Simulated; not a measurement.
# Ta6Al2C4, a composed functional: a self-consistent calculation at fixed positions

Program: an electronic-structure code (development build), plane waves with its own PAW datasets. The cell is strained, with displaced atoms. It was generated, and needn't be a real material.

## Input

Lengths are in Å, energies in eV and positions fractional. Keys for the starting density, mixing and convergence are left out.

```yaml
crystal:
  lattice:
    - [3.129968, 0.045128, 0.004871]
    - [-1.525902, 2.634559, 0.00927]
    - [0.030167, 0.083702, 19.319002]
  atoms:
    - { symbol: Ta, position: [0.678822, 0.324707, 0.635144] }
    - { symbol: Ta, position: [0.350409, 0.657528, 0.133676] }
    - { symbol: Ta, position: [0.661402, 0.318206, 0.865663] }
    - { symbol: Ta, position: [0.332482, 0.671547, 0.366408] }
    - { symbol: Ta, position: [0.000909, 0.009222, 0.500174] }
    - { symbol: Ta, position: [0.986735, 0.013756, 0.997874] }
    - { symbol: Al, position: [0.020711, 0.005738, 0.746941] }
    - { symbol: Al, position: [0.981971, 0.000354, 0.248899] }
    - { symbol: C, position: [0.318994, 0.669996, 0.56816] }
    - { symbol: C, position: [0.670219, 0.313204, 0.068277] }
    - { symbol: C, position: [0.317559, 0.673351, 0.9335] }
    - { symbol: C, position: [0.672387, 0.319411, 0.426523] }
kpoints:
  mp_grid: { grid: [7, 7, 1], shift: [0.5, 0.0, 0.5] }
magnetization:
  spin_polarized: false
scf:
  occupations: { method: fermi_dirac }
  lower_state_search: "off"
hamiltonian:
  pseudopotentials: { kind: paw }
  xc: { exchange: r2scan, correlation: pbe }
basis:
  ecutwfc: 500
```

## Result

- Free energy: -61748.9935 eV per cell, -5145.7495 eV per atom (its zero depends on the PAW datasets)
- Energy extrapolated to zero smearing: -61748.9705 eV per cell
- Valence electrons: 100
- k-points at the start of the run: 25
- Spin: not polarised

Electrons near each atom are the smooth valence density's integral over a sphere (radii in Å: Ta 1.40, Al 1.40, C 1.06). The spheres may overlap, only waves up to 11 Å⁻¹ are summed, and the values aren't ionic charges.

| Atom | Electrons |
|---|---|
| Ta 1 | 11.41 |
| Ta 2 | 11.41 |
| Ta 3 | 11.36 |
| Ta 4 | 11.52 |
| Ta 5 | 11.52 |
| Ta 6 | 11.64 |
| Al 7 | 2.19 |
| Al 8 | 2.16 |
| C 9 | 4.15 |
| C 10 | 4.15 |
| C 11 | 4.19 |
| C 12 | 4.18 |

Long-wave Fourier components of the smooth valence density, as the integral over the cell of the density times exp(-iG·r), in electrons:

| h k l | d, Å | Re | Im |
|---|---|---|---|
| 0 0 1 | 19.318 | 0.08 | 0.14 |
| 0 0 2 | 9.659 | 23.1 | 0.27 |
| 0 0 3 | 6.439 | 0.61 | -0.02 |
| 0 0 4 | 4.830 | -17.5 | 0.80 |
| 0 0 5 | 3.864 | 0.26 | 0.71 |
| 0 0 6 | 3.220 | 13.7 | -0.01 |
| 0 0 7 | 2.760 | -0.01 | 1.86 |
| 1 0 0 | 2.731 | -3.50 | 0.74 |
| 1 0 1 | 2.707 | -12.1 | 1.33 |
| 1 0 -1 | 2.701 | 10.6 | -0.18 |
| 1 -1 0 | 2.662 | -4.91 | 2.22 |
| 0 1 0 | 2.656 | -2.51 | -1.42 |
| 1 -1 -1 | 2.638 | -10.6 | 1.84 |
| 1 -1 1 | 2.637 | 12.0 | -0.23 |

This state isn't known to be the ground state.
